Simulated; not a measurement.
# Br6Cr2Cs2, r2SCAN: a self-consistent calculation at fixed positions

Program: an electronic-structure code (development build), plane waves with its own PAW datasets. The cell matches entry 2107039 of the Crystallography Open Database, at 1.036 times its volume per atom.

## Input

Lengths are in Å, energies in eV and positions fractional. Keys for the starting density, mixing and convergence are left out.

```yaml
crystal:
  lattice:
    - [3.83874, 6.648893, 0.0]
    - [-3.83874, 6.648893, 0.0]
    - [0.0, 0.0, 6.582721]
  atoms:
    - { symbol: Br, position: [0.1614, 0.6772, 0.2715] }
    - { symbol: Br, position: [0.3228, 0.8386, 0.7715] }
    - { symbol: Br, position: [0.1614, 0.1614, 0.2715] }
    - { symbol: Br, position: [0.8386, 0.3228, 0.7715] }
    - { symbol: Br, position: [0.6772, 0.1614, 0.2715] }
    - { symbol: Br, position: [0.8386, 0.8386, 0.7715] }
    - { symbol: Cr, position: [0.0, 0.0, 0.9954] }
    - { symbol: Cr, position: [0.0, 0.0, 0.4954] }
    - { symbol: Cs, position: [0.3333, 0.3334, 0.75] }
    - { symbol: Cs, position: [0.6666, 0.6667, 0.25] }
kpoints:
  mp_grid: { grid: [3, 3, 3], shift: [0.0, 0.0, 0.0] }
magnetization:
  spin_polarized: false
scf:
  occupations: { method: cold, width: 0.0452 }
  lower_state_search: "off"
hamiltonian:
  pseudopotentials: { kind: paw }
  xc: r2scan
basis:
  ecutwfc: 500
```

## Result

- Free energy: -34903.2390 eV per cell, -3490.3239 eV per atom (its zero depends on the PAW datasets)
- Energy extrapolated to zero smearing: -34903.2428 eV per cell
- Valence electrons: 88
- k-points at the start of the run: 10
- Spin: not polarised

Electrons near each atom are the smooth valence density's integral over a sphere (radii in Å: Br 1.40, Cr 1.40, Cs 1.40). The spheres may overlap, only waves up to 11 Å⁻¹ are summed, and the values aren't ionic charges.

| Atom | Electrons |
|---|---|
| Br 1 | 6.10 |
| Br 2 | 6.10 |
| Br 3 | 6.10 |
| Br 4 | 6.10 |
| Br 5 | 6.10 |
| Br 6 | 6.10 |
| Cr 7 | 12.87 |
| Cr 8 | 12.87 |
| Cs 9 | 6.67 |
| Cs 10 | 6.67 |

Long-wave Fourier components of the smooth valence density, as the integral over the cell of the density times exp(-iG·r), in electrons:

| h k l | d, Å | Re | Im |
|---|---|---|---|
| 1 1 0 | 6.649 | 25.6 | 0.00 |
| 0 1 0 | 6.649 | 25.6 | 0.00 |
| 1 0 0 | 6.649 | 25.6 | 0.00 |
| 1 1 1 | 4.678 | -1.63 | -1.08 |
| 1 1 -1 | 4.678 | 1.63 | -1.08 |
| 0 1 1 | 4.678 | 1.63 | 1.08 |
| 0 1 -1 | 4.678 | -1.63 | 1.08 |
| 1 0 1 | 4.678 | 1.63 | 1.08 |
| 1 0 -1 | 4.678 | -1.63 | 1.08 |
| 1 2 0 | 3.839 | 21.8 | 0.00 |
| 2 1 0 | 3.839 | 21.8 | 0.00 |
| 1 -1 0 | 3.839 | 21.8 | 0.01 |
| 2 2 0 | 3.324 | 6.02 | 0.00 |
| 0 2 0 | 3.324 | 6.02 | 0.00 |

This state isn't known to be the ground state. Spin polarisation was switched off, and a magnetic state may lie much lower.
